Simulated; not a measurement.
# As4Tb8, r2SCAN: a self-consistent calculation at fixed positions

Program: an electronic-structure code (development build), plane waves with its own PAW datasets. The cell is a known structure type with other elements put in, at an estimated volume. It was generated, and needn't be a real material.

## Input

Lengths are in Å, energies in eV and positions fractional. Keys for the starting density, mixing and convergence are left out.

```yaml
crystal:
  lattice:
    - [5.60006039, 9.69958644, 0.0]
    - [-2.8000302, 4.84979322, 0.0]
    - [0.0, 0.0, 7.29218006]
  atoms:
    - { symbol: As, position: [0.16665, 0.3334, 0.276] }
    - { symbol: As, position: [0.66665, 0.3334, 0.276] }
    - { symbol: As, position: [0.3333, 0.6667, 0.776] }
    - { symbol: As, position: [0.8333, 0.6667, 0.776] }
    - { symbol: Tb, position: [0.0, 0.0, 0.028], spin: 6.0 }
    - { symbol: Tb, position: [0.5, 0.0, 0.028], spin: 6.0 }
    - { symbol: Tb, position: [0.0, 0.0, 0.528], spin: 6.0 }
    - { symbol: Tb, position: [0.5, 0.0, 0.528], spin: 6.0 }
    - { symbol: Tb, position: [0.16665, 0.3334, 0.796], spin: 6.0 }
    - { symbol: Tb, position: [0.66665, 0.3334, 0.796], spin: 6.0 }
    - { symbol: Tb, position: [0.3333, 0.6667, 0.296], spin: 6.0 }
    - { symbol: Tb, position: [0.8333, 0.6667, 0.296], spin: 6.0 }
kpoints:
  mp_grid: { grid: [2, 4, 3], shift: [0.5, 0.0, 0.0] }
magnetization:
  spin_polarized: true
scf:
  occupations: { method: fermi_dirac }
hamiltonian:
  pseudopotentials: { kind: paw }
  xc: r2scan
basis:
  ecutwfc: 500
```

## Result

- Free energy: -99120.0972 eV per cell, -8260.0081 eV per atom (its zero depends on the PAW datasets)
- Energy extrapolated to zero smearing: -99119.7541 eV per cell
- Valence electrons: 212
- k-points at the start of the run: 12
- Spin: collinear

Electrons near each atom are the smooth valence density's integral over a sphere (radii in Å: As 1.40, Tb 1.40). The spheres may overlap, only waves up to 11 Å⁻¹ are summed, and the values aren't ionic charges. The spin moments are the program's own, from other spheres that don't overlap.

| Atom | Electrons | Spin moment, μB |
|---|---|---|
| As 1 | 13.85 | -0.12 |
| As 2 | 13.85 | -0.12 |
| As 3 | 13.85 | -0.12 |
| As 4 | 13.85 | -0.12 |
| Tb 5 | 16.68 | 6.70 |
| Tb 6 | 16.68 | 6.70 |
| Tb 7 | 16.68 | 6.70 |
| Tb 8 | 16.68 | 6.70 |
| Tb 9 | 16.64 | 6.25 |
| Tb 10 | 16.64 | 6.25 |
| Tb 11 | 16.64 | 6.25 |
| Tb 12 | 16.64 | 6.25 |

Long-wave Fourier components of the smooth valence density, as its integral over the cell times exp(-iG·r), in electrons:

| h k l | d, Å | Re | Im |
|---|---|---|---|
| 0 1 0 | 4.850 | 4.82 | 0.02 |
| 2 0 0 | 4.850 | 4.83 | -0.02 |
| 2 1 0 | 4.850 | 4.85 | 0.00 |
| 0 1 1 | 4.038 | 5.40 | -7.03 |
| 0 1 -1 | 4.038 | -5.40 | -7.03 |
| 2 0 1 | 4.038 | 5.40 | -7.04 |
| 2 0 -1 | 4.038 | -5.39 | -7.04 |
| 2 1 1 | 4.038 | -5.40 | 7.04 |
| 2 1 -1 | 4.038 | 5.40 | 7.04 |
| 0 0 2 | 3.646 | -38.0 | 25.4 |
| 0 1 2 | 2.914 | 79.6 | -34.1 |
| 0 1 -2 | 2.914 | 79.7 | 34.1 |
| 2 0 2 | 2.914 | 79.7 | -34.1 |
| 2 0 -2 | 2.914 | 79.7 | 34.1 |

This state isn't known to be the ground state. An open f shell has many self-consistent states, and a run often ends in a higher one.
